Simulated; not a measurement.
# Cs3AlF6, HSE06: a self-consistent calculation at fixed positions

Program: an electronic-structure code (development build), plane waves with its own PAW datasets. The cell is strained, with displaced atoms. It was generated, and needn't be a real material.

## Input

Lengths are in Å, energies in eV and positions fractional. Keys for the starting density, mixing and convergence are left out.

```yaml
crystal:
  lattice:
    - [0.151574, 4.890528, 4.891712]
    - [4.866441, 0.138226, 4.90506]
    - [4.830716, 4.86815, 0.173952]
  atoms:
    - { symbol: Cs, position: [0.237157, 0.261476, 0.226308] }
    - { symbol: Cs, position: [0.743462, 0.750866, 0.736373] }
    - { symbol: Cs, position: [0.988596, 0.013853, 0.993925] }
    - { symbol: Al, position: [0.529918, 0.476665, 0.502784] }
    - { symbol: F, position: [0.301125, 0.703313, 0.30575] }
    - { symbol: F, position: [0.317968, 0.706527, 0.693452] }
    - { symbol: F, position: [0.68927, 0.329702, 0.678824] }
    - { symbol: F, position: [0.674362, 0.318746, 0.308738] }
    - { symbol: F, position: [0.337825, 0.300184, 0.682375] }
    - { symbol: F, position: [0.695422, 0.692226, 0.310992] }
kpoints:
  mp_grid: { grid: [2, 2, 2], shift: [0, 0, 0] }
magnetization:
  spin_polarized: false
scf:
  occupations: { method: fermi_dirac, width: 0.1444 }
hamiltonian:
  pseudopotentials: { kind: paw }
  xc: hse06
basis:
  ecutwfc: 420
```

## Result

The hybrid ran on the mesh above. Its free energy and density were then corrected to a 4×3×4 mesh, by adding the change that a PBE run showed between the two meshes.

- Free energy: -22428.0277 eV per cell, -2242.8028 eV per atom (its zero depends on the PAW datasets)
- Valence electrons: 72
- k-points at the start of the run: 8
- Spin: not polarised

Electrons near each atom are the smooth valence density's integral over a sphere (radii in Å: Cs 1.40, Al 1.40, F 0.96). The spheres may overlap, only waves up to 11 Å⁻¹ are summed, and the values aren't ionic charges.

| Atom | Electrons |
|---|---|
| Cs 1 | 6.68 |
| Cs 2 | 6.68 |
| Cs 3 | 6.71 |
| Al 4 | 5.03 |
| F 5 | 6.73 |
| F 6 | 6.74 |
| F 7 | 6.85 |
| F 8 | 6.82 |
| F 9 | 6.79 |
| F 10 | 6.77 |

Long-wave Fourier components of the smooth valence density, as its integral over the cell times exp(-iG·r), in electrons:

| h k l | d, Å | Re | Im |
|---|---|---|---|
| 1 1 1 | 5.719 | -8.69 | 0.82 |
| 0 1 0 | 5.505 | -10.0 | 0.19 |
| 1 0 0 | 5.483 | -11.3 | 0.95 |
| 0 0 1 | 5.450 | -10.2 | -0.06 |
| 1 0 1 | 4.807 | 12.4 | -3.23 |
| 1 1 0 | 4.807 | 12.6 | -1.33 |
| 0 1 1 | 4.769 | 12.0 | -0.29 |
| 2 1 1 | 3.456 | 6.64 | 2.57 |
| 1 2 1 | 3.453 | 5.31 | 0.75 |
| 1 1 2 | 3.426 | 5.29 | 2.11 |
| 1 -1 0 | 3.347 | 6.31 | -2.39 |
| 0 1 -1 | 3.345 | 6.30 | -1.13 |
| 1 0 -1 | 3.322 | 7.34 | 0.13 |
| 2 2 1 | 2.961 | 7.61 | -0.83 |

This state isn't known to be the ground state.
